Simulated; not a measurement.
# N4S4O4Eu2, PBE: a self-consistent calculation at fixed positions

Program: an electronic-structure code (development build), plane waves with its own PAW datasets. The cell is a known structure type with other elements put in, then strained and with its atoms displaced. It was generated, and needn't be a real material.

## Input

Lengths are in Å, energies in eV and positions fractional. Keys for the starting density, mixing and convergence are left out.

```yaml
crystal:
  lattice:
    - [5.03858, 3.433543, -0.078892]
    - [5.035561, -3.429069, 0.006746]
    - [0.291437, 0.105775, -8.396106]
  atoms:
    - { symbol: "N", position: [0.728994, 0.162899, 0.442606] }
    - { symbol: "N", position: [0.834652, 0.290662, 0.054076] }
    - { symbol: "N", position: [0.277709, 0.844515, 0.553252] }
    - { symbol: "N", position: [0.162765, 0.713776, 0.950402] }
    - { symbol: S, position: [0.243424, 0.345837, 0.32216] }
    - { symbol: S, position: [0.647589, 0.764022, 0.174399] }
    - { symbol: S, position: [0.758665, 0.652115, 0.676285] }
    - { symbol: S, position: [0.349317, 0.241238, 0.831075] }
    - { symbol: O, position: [0.522199, 0.233031, 0.390193] }
    - { symbol: O, position: [0.751751, 0.475842, 0.107004] }
    - { symbol: O, position: [0.487244, 0.750977, 0.601291] }
    - { symbol: O, position: [0.246343, 0.518628, 0.905615] }
    - { symbol: Eu, position: [0.095908, 0.899614, 0.250797] }
    - { symbol: Eu, position: [0.911713, 0.088191, 0.750407] }
kpoints:
  mp_grid: { grid: [3, 3, 2], shift: [0.0, 0.0, 0.0] }
magnetization:
  spin_polarized: false
scf:
  occupations: { method: fermi_dirac }
  lower_state_search: "off"
hamiltonian:
  pseudopotentials: { kind: paw }
  xc: pbe
basis:
  ecutwfc: 420
```

## Result

- Free energy: -24916.1344 eV per cell, -1779.7239 eV per atom (its zero depends on the PAW datasets)
- Energy extrapolated to zero smearing: -24915.1948 eV per cell
- Valence electrons: 102
- k-points at the start of the run: 10
- Spin: not polarised

Electrons near each atom are the smooth valence density's integral over a sphere (radii in Å: N 1.02, S 1.32, O 0.95, Eu 1.40). The spheres may overlap, only waves up to 11 Å⁻¹ are summed, and the values aren't ionic charges.

| Atom | Electrons |
|---|---|
| N 1 | 5.15 |
| N 2 | 5.67 |
| N 3 | 5.14 |
| N 4 | 5.56 |
| S 5 | 5.42 |
| S 6 | 5.37 |
| S 7 | 5.46 |
| S 8 | 5.45 |
| O 9 | 5.99 |
| O 10 | 6.26 |
| O 11 | 6.00 |
| O 12 | 6.22 |
| Eu 13 | 14.60 |
| Eu 14 | 14.60 |

Long-wave Fourier components of the smooth valence density, as its integral over the cell times exp(-iG·r), in electrons:

| h k l | d, Å | Re | Im |
|---|---|---|---|
| 0 0 1 | 8.392 | 0.45 | -0.96 |
| 0 1 0 | 5.669 | 11.0 | 0.63 |
| 1 0 0 | 5.669 | 10.8 | -0.25 |
| 1 1 0 | 5.033 | 25.9 | 0.16 |
| 1 0 1 | 4.797 | 7.00 | 0.08 |
| 0 1 1 | 4.704 | -8.81 | 0.08 |
| 0 1 -1 | 4.692 | -15.7 | -0.78 |
| 1 0 -1 | 4.604 | 14.5 | -1.21 |
| 1 1 1 | 4.398 | 0.73 | 0.67 |
| 1 1 -1 | 4.239 | -0.72 | 0.99 |
| 0 0 2 | 4.196 | -15.0 | 0.17 |
| 1 0 2 | 3.446 | -0.25 | -0.46 |
| 1 -1 0 | 3.430 | 1.88 | -0.50 |
| 0 1 2 | 3.377 | -0.40 | 0.72 |

This state isn't known to be the ground state.
